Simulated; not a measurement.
# Pd3S8P2, r2SCAN: a self-consistent calculation at fixed positions

Program: an electronic-structure code (development build), plane waves with its own PAW datasets. The cell is strained, with displaced atoms. It was generated, and needn't be a real material.

## Input

Lengths are in Å, energies in eV and positions fractional. Keys for the starting density, mixing and convergence are left out.

```yaml
crystal:
  lattice:
    - [6.815799, 0.006417, -0.021456]
    - [-3.402342, 5.876785, 0.018498]
    - [-0.022721, 0.009501, 7.190241]
  atoms:
    - { symbol: Pd, position: [0.505731, 0.029519, 0.028151] }
    - { symbol: Pd, position: [0.009771, 0.574043, 0.005518] }
    - { symbol: Pd, position: [0.488059, 0.498549, 0.963952] }
    - { symbol: S, position: [0.209329, 0.845479, 0.153758] }
    - { symbol: S, position: [0.150713, 0.36781, 0.12655] }
    - { symbol: S, position: [0.591325, 0.789414, 0.179224] }
    - { symbol: S, position: [0.879693, 0.167807, 0.818557] }
    - { symbol: S, position: [0.31915, 0.152474, 0.817139] }
    - { symbol: S, position: [0.809334, 0.658315, 0.87041] }
    - { symbol: P, position: [0.335621, 0.665572, 0.31567] }
    - { symbol: P, position: [0.652973, 0.298679, 0.704555] }
    - { symbol: S, position: [0.371477, 0.685967, 0.53794] }
    - { symbol: S, position: [0.674773, 0.359906, 0.423447] }
kpoints:
  mp_grid: { grid: [3, 3, 3], shift: [0.5, 0.0, 0.5] }
magnetization:
  spin_polarized: false
scf:
  occupations: { method: fermi_dirac }
  lower_state_search: "off"
hamiltonian:
  pseudopotentials: { kind: paw }
  xc: r2scan
basis:
  ecutwfc: 500
```

## Result

- Free energy: -29716.7129 eV per cell, -2285.9010 eV per atom (its zero depends on the PAW datasets)
- Energy extrapolated to zero smearing: -29716.7045 eV per cell
- Valence electrons: 112
- k-points at the start of the run: 14
- Spin: not polarised

Electrons near each atom are the smooth valence density's integral over a sphere (radii in Å: Pd 1.40, S 1.32, P 1.39). The spheres may overlap, only waves up to 11 Å⁻¹ are summed, and the values aren't ionic charges.

| Atom | Electrons |
|---|---|
| Pd 1 | 17.82 |
| Pd 2 | 18.29 |
| Pd 3 | 17.94 |
| S 4 | 6.44 |
| S 5 | 5.59 |
| S 6 | 6.00 |
| S 7 | 5.21 |
| S 8 | 5.51 |
| S 9 | 6.21 |
| P 10 | 6.80 |
| P 11 | 4.91 |
| S 12 | 5.97 |
| S 13 | 5.31 |

Long-wave Fourier components of the smooth valence density, as its integral over the cell times exp(-iG·r), in electrons:

| h k l | d, Å | Re | Im |
|---|---|---|---|
| 0 0 1 | 7.190 | 52.7 | -0.30 |
| 1 0 0 | 5.902 | -22.2 | -3.39 |
| 1 -1 0 | 5.892 | -18.8 | -4.96 |
| 0 1 0 | 5.880 | -19.3 | 5.43 |
| 1 -1 -1 | 4.573 | -14.8 | -16.5 |
| 1 0 -1 | 4.571 | 1.67 | -4.53 |
| 0 1 1 | 4.558 | 2.30 | 1.26 |
| 1 0 1 | 4.553 | -13.9 | -1.29 |
| 0 1 -1 | 4.546 | -18.9 | 6.23 |
| 1 -1 1 | 4.542 | -0.41 | 2.44 |
| 0 0 2 | 3.595 | 30.8 | 1.36 |
| 2 -1 0 | 3.408 | -6.74 | -2.66 |
| 1 1 0 | 3.401 | -6.12 | 4.16 |
| 1 -2 0 | 3.395 | -11.9 | 3.94 |

This state isn't known to be the ground state.
